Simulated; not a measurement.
# Hf2Ru4, a composed functional: a self-consistent calculation at fixed positions

Program: an electronic-structure code (development build), plane waves with its own PAW datasets. The cell is a known structure type with other elements put in, at an estimated volume. It was generated, and needn't be a real material.

## Input

Lengths are in Å, energies in eV and positions fractional. Keys for the starting density, mixing and convergence are left out.

```yaml
crystal:
  lattice:
    - [0.0, 3.61986, 3.61986]
    - [3.61986, 0.0, 3.61986]
    - [3.61986, 3.61986, 0.0]
  atoms:
    - { symbol: Hf, position: [0.0, 0.0, 0.0] }
    - { symbol: Hf, position: [0.25, 0.25, 0.25] }
    - { symbol: Ru, position: [0.625, 0.625, 0.625] }
    - { symbol: Ru, position: [0.125, 0.625, 0.625] }
    - { symbol: Ru, position: [0.625, 0.625, 0.125] }
    - { symbol: Ru, position: [0.625, 0.125, 0.625] }
kpoints:
  mp_grid: { grid: [3, 3, 3], shift: [0, 0, 0] }
magnetization:
  spin_polarized: false
scf:
  occupations: { method: fermi_dirac, width: 0.0364 }
hamiltonian:
  pseudopotentials: { kind: paw }
  xc:
    exchange: pbe
    correlation: pbe
    exx: { coeff: 0.113, omega: 0.17 }
basis:
  ecutwfc: 420
```

## Result

The hybrid ran on the mesh above. Its free energy and density were then corrected to a 4×4×4 mesh, by adding the change that a PBE run showed between the two meshes.

- Free energy: -54962.5047 eV per cell, -9160.4174 eV per atom (its zero depends on the PAW datasets)
- Valence electrons: 116
- k-points at the start of the run: 4
- Spin: not polarised

Electrons near each atom are the smooth valence density's integral over a sphere (radii in Å: Hf 1.40, Ru 1.40). The spheres may overlap, only waves up to 11 Å⁻¹ are summed, and the values aren't ionic charges.

| Atom | Electrons |
|---|---|
| Hf 1 | 23.98 |
| Hf 2 | 23.98 |
| Ru 3 | 15.54 |
| Ru 4 | 15.54 |
| Ru 5 | 15.54 |
| Ru 6 | 15.54 |

Long-wave Fourier components of the smooth valence density, as its integral over the cell times exp(-iG·r), in electrons:

| h k l | d, Å | Re | Im |
|---|---|---|---|
| 0 0 1 | 4.180 | 3.44 | -3.44 |
| 0 1 0 | 4.180 | 3.44 | -3.44 |
| 1 0 0 | 4.180 | 3.44 | -3.44 |
| 1 1 1 | 4.180 | 3.44 | 3.44 |
| 0 1 -1 | 2.560 | 30.8 | 0.00 |
| 1 0 -1 | 2.560 | 30.8 | 0.00 |
| 1 1 2 | 2.560 | 30.8 | 0.00 |
| 1 2 1 | 2.560 | 30.8 | 0.00 |
| 1 -1 0 | 2.560 | 30.8 | 0.00 |
| 2 1 1 | 2.560 | 30.8 | 0.00 |
| 0 1 2 | 2.183 | 22.7 | 22.7 |
| 0 2 1 | 2.183 | 22.7 | 22.7 |
| 1 0 2 | 2.183 | 22.7 | 22.7 |
| 1 1 -1 | 2.183 | 22.7 | -22.7 |

This state isn't known to be the ground state.
